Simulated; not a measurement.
# Sr2CuO2Br2Zr2Ti2Sb2, a composed functional: a self-consistent calculation at fixed positions

Program: an electronic-structure code (development build), plane waves with its own PAW datasets. The cell is a stack of two films. It was generated, and needn't be a real material.

## Input

Lengths are in Å, energies in eV and positions fractional. Keys for the starting density, mixing and convergence are left out.

```yaml
crystal:
  lattice:
    - [3.961873, 0.001627, 0.002186]
    - [-0.001627, -3.905746, -0.013667]
    - [0.009128, 0.057067, 16.335198]
  atoms:
    - { symbol: Sr, position: [0.717019, 0.654896, 0.370421] }
    - { symbol: Sr, position: [0.70884, 0.658575, 0.152675] }
    - { symbol: Cu, position: [0.221898, 0.151927, 0.260572] }
    - { symbol: O, position: [0.214164, 0.660232, 0.262244] }
    - { symbol: O, position: [0.723365, 0.151044, 0.258989] }
    - { symbol: Br, position: [0.214531, 0.144436, 0.108382] }
    - { symbol: Br, position: [0.22008, 0.159355, 0.414458] }
    - { symbol: Zr, position: [0.030713, 0.393453, 0.638731] }
    - { symbol: Zr, position: [0.529968, 0.906761, 0.76617] }
    - { symbol: Ti, position: [0.028938, 0.887492, 0.934114] }
    - { symbol: Ti, position: [0.530289, 0.402378, 0.93169] }
    - { symbol: Sb, position: [0.040957, 0.399311, 0.810841] }
    - { symbol: Sb, position: [0.547871, 0.889445, 0.594655] }
kpoints:
  mp_grid: { grid: [5, 5, 2], shift: [0.0, 0.0, 0.5] }
magnetization:
  spin_polarized: false
scf:
  occupations: { method: gaussian, width: 0.04 }
  lower_state_search: "off"
hamiltonian:
  pseudopotentials: { kind: paw }
  xc: { exchange: { rpw86: 0.27, b88: 0.73 }, correlation: lyp }
basis:
  ecutwfc: 420
```

## Result

- Free energy: -46960.2495 eV per cell, -3612.3269 eV per atom (its zero depends on the PAW datasets)
- Energy extrapolated to zero smearing: -46960.2461 eV per cell
- Valence electrons: 143
- k-points at the start of the run: 25
- Spin: not polarised

Electrons near each atom are the smooth valence density's integral over a sphere (radii in Å: Sr 1.40, Cu 1.40, O 0.95, Br 1.40, Zr 1.40, Ti 1.40, Sb 1.40). The spheres may overlap, only waves up to 11 Å⁻¹ are summed, and the values aren't ionic charges.

| Atom | Electrons |
|---|---|
| Sr 1 | 8.16 |
| Sr 2 | 8.19 |
| Cu 3 | 19.26 |
| O 4 | 5.69 |
| O 5 | 5.69 |
| Br 6 | 6.31 |
| Br 7 | 6.33 |
| Zr 8 | 10.09 |
| Zr 9 | 10.15 |
| Ti 10 | 10.92 |
| Ti 11 | 10.92 |
| Sb 12 | 13.59 |
| Sb 13 | 13.45 |

Long-wave Fourier components of the smooth valence density, as its integral over the cell times exp(-iG·r), in electrons:

| h k l | d, Å | Re | Im |
|---|---|---|---|
| 0 0 1 | 16.335 | 4.76 | -1.32 |
| 0 0 2 | 8.167 | -31.4 | 8.82 |
| 0 0 3 | 5.445 | 4.59 | 33.3 |
| 0 0 4 | 4.084 | -1.58 | -2.90 |
| 1 0 0 | 3.962 | 2.01 | -11.5 |
| 0 1 0 | 3.906 | 7.17 | -8.79 |
| 1 0 1 | 3.851 | -4.11 | -1.58 |
| 1 0 -1 | 3.849 | 17.4 | -1.71 |
| 0 1 -1 | 3.805 | 1.58 | 5.70 |
| 0 1 1 | 3.793 | -13.7 | -12.0 |
| 1 0 2 | 3.566 | -2.36 | 20.2 |
| 1 0 -2 | 3.563 | -11.3 | 4.42 |
| 0 1 -2 | 3.533 | -8.54 | 19.0 |
| 0 1 2 | 3.514 | 3.30 | 6.25 |

This state isn't known to be the ground state.
